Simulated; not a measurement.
# N2C8Br4Pd2, a composed functional: a self-consistent calculation at fixed positions

Program: an electronic-structure code (development build), plane waves with its own PAW datasets. The cell is a known structure type with other elements put in, then strained and with its atoms displaced. It was generated, and needn't be a real material.

## Input

Lengths are in Å, energies in eV and positions fractional. Keys for the starting density, mixing and convergence are left out.

```yaml
crystal:
  lattice:
    - [0.010754, 6.835132, -0.152442]
    - [7.181094, -3.406522, 0.08891]
    - [-2.13677, 3.595737, -8.286016]
  atoms:
    - { symbol: "N", position: [0.900456, 0.881417, 0.123526] }
    - { symbol: "N", position: [0.100741, 0.120439, 0.858722] }
    - { symbol: C, position: [0.866729, 0.996941, 0.291922] }
    - { symbol: C, position: [0.113053, 0.013922, 0.736591] }
    - { symbol: C, position: [0.776478, 0.643745, 0.121876] }
    - { symbol: C, position: [0.256113, 0.359565, 0.879194] }
    - { symbol: C, position: [0.732392, 0.866998, 0.986518] }
    - { symbol: C, position: [0.857723, 0.086882, 0.974705] }
    - { symbol: C, position: [0.232061, 0.121454, 0.994714] }
    - { symbol: C, position: [0.097715, 0.885676, 0.026762] }
    - { symbol: Br, position: [0.170286, 0.635202, 0.336239] }
    - { symbol: Br, position: [0.85605, 0.391507, 0.691896] }
    - { symbol: Pd, position: [0.266768, 0.477999, 0.490915] }
    - { symbol: Pd, position: [0.74399, 0.520919, 0.50239] }
    - { symbol: Br, position: [0.464958, 0.264592, 0.361377] }
    - { symbol: Br, position: [0.540367, 0.752204, 0.675873] }
kpoints:
  mp_grid: { grid: [3, 3, 3], shift: [0.5, 0.0, 0.0] }
magnetization:
  spin_polarized: false
scf:
  occupations: { method: gaussian, width: 0.0116 }
  lower_state_search: "off"
hamiltonian:
  pseudopotentials: { kind: paw }
  xc:
    exchange: { pbe: { weight: 1.0, kappa: 0.604, mu: 0.2548 } }
    correlation: pbesol
basis:
  ecutwfc: 420
```

## Result

- Free energy: -27968.5543 eV per cell, -1748.0346 eV per atom (its zero depends on the PAW datasets)
- Energy extrapolated to zero smearing: -27968.5531 eV per cell
- Valence electrons: 106
- k-points at the start of the run: 14
- Spin: not polarised

Electrons near each atom are the smooth valence density's integral over a sphere (radii in Å: N 1.02, C 1.06, Br 1.40, Pd 1.40). The spheres may overlap, only waves up to 11 Å⁻¹ are summed, and the values aren't ionic charges.

| Atom | Electrons |
|---|---|
| N 1 | 5.50 |
| N 2 | 5.75 |
| C 3 | 3.43 |
| C 4 | 4.55 |
| C 5 | 3.06 |
| C 6 | 3.04 |
| C 7 | 3.31 |
| C 8 | 3.70 |
| C 9 | 3.21 |
| C 10 | 4.16 |
| Br 11 | 5.96 |
| Br 12 | 5.91 |
| Pd 13 | 17.14 |
| Pd 14 | 17.07 |
| Br 15 | 6.14 |
| Br 16 | 5.97 |

Long-wave Fourier components of the smooth valence density, as its integral over the cell times exp(-iG·r), in electrons:

| h k l | d, Å | Re | Im |
|---|---|---|---|
| 0 0 1 | 8.200 | -21.0 | 1.45 |
| 0 1 0 | 6.950 | -21.6 | 1.13 |
| 0 1 -1 | 6.126 | 39.0 | 0.26 |
| 1 -1 1 | 6.019 | 4.85 | 1.28 |
| 1 0 0 | 5.914 | 10.2 | 0.72 |
| 1 0 1 | 5.637 | 14.8 | 1.68 |
| 1 -1 0 | 5.451 | 22.7 | 0.38 |
| 0 1 1 | 4.740 | 47.7 | 1.88 |
| 1 -1 2 | 4.415 | 6.78 | -0.69 |
| 1 0 -1 | 4.247 | 11.4 | 0.83 |
| 0 0 2 | 4.100 | 25.0 | 4.25 |
| 0 1 -2 | 4.005 | -34.2 | 0.50 |
| 1 0 2 | 3.950 | 13.8 | -1.22 |
| 1 1 0 | 3.924 | 0.62 | 1.12 |

This state isn't known to be the ground state.
